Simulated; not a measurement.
# HgLa, a composed functional: a self-consistent calculation at fixed positions

Program: an electronic-structure code (development build), plane waves with its own PAW datasets. The cell is a known structure type with other elements put in, at an estimated volume. It was generated, and needn't be a real material.

## Input

Lengths are in Å, energies in eV and positions fractional. Keys for the starting density, mixing and convergence are left out.

```yaml
crystal:
  lattice:
    - [3.926954, 0.0, 0.0]
    - [0.0, 3.926954, 0.0]
    - [0.0, 0.0, 3.926954]
  atoms:
    - { symbol: Hg, position: [0.0, 0.0, 0.0] }
    - { symbol: La, position: [0.5, 0.5, 0.5] }
kpoints:
  mp_grid: { grid: [3, 3, 3], shift: [0, 0, 0] }
magnetization:
  spin_polarized: false
scf:
  occupations: { method: fermi_dirac, width: 0.0822 }
hamiltonian:
  pseudopotentials: { kind: paw }
  xc:
    exchange: pbe
    correlation: pbe
    exx: { coeff: 0.376, omega: 0.315 }
basis:
  ecutwfc: 420
```

## Result

The hybrid ran on the mesh above. Its free energy and density were then corrected to a 5×5×5 mesh, by adding the change that a PBE run showed between the two meshes.

- Free energy: -20076.3663 eV per cell, -10038.1831 eV per atom (its zero depends on the PAW datasets)
- Valence electrons: 31
- k-points at the start of the run: 4
- Spin: not polarised

Electrons near each atom are the smooth valence density's integral over a sphere (radii in Å: Hg 1.40, La 1.40). The spheres may overlap, only waves up to 11 Å⁻¹ are summed, and the values aren't ionic charges.

| Atom | Electrons |
|---|---|
| Hg 1 | 18.65 |
| La 2 | 8.12 |

Long-wave Fourier components of the smooth valence density, as its integral over the cell times exp(-iG·r), in electrons:

| h k l | d, Å | Re | Im |
|---|---|---|---|
| 0 0 1 | 3.927 | 9.34 | 0.00 |
| 0 1 0 | 3.927 | 9.34 | 0.00 |
| 1 0 0 | 3.927 | 9.34 | 0.00 |
| 0 1 1 | 2.777 | 15.1 | 0.00 |
| 0 1 -1 | 2.777 | 15.1 | 0.00 |
| 1 0 1 | 2.777 | 15.1 | 0.00 |
| 1 0 -1 | 2.777 | 15.1 | 0.00 |
| 1 1 0 | 2.777 | 15.1 | 0.00 |
| 1 -1 0 | 2.777 | 15.1 | 0.00 |
| 1 1 1 | 2.267 | 7.00 | 0.00 |
| 1 1 -1 | 2.267 | 7.00 | 0.00 |
| 1 -1 1 | 2.267 | 7.00 | 0.00 |
| 1 -1 -1 | 2.267 | 7.00 | 0.00 |
| 0 0 2 | 1.964 | 8.82 | 0.00 |

This state isn't known to be the ground state.
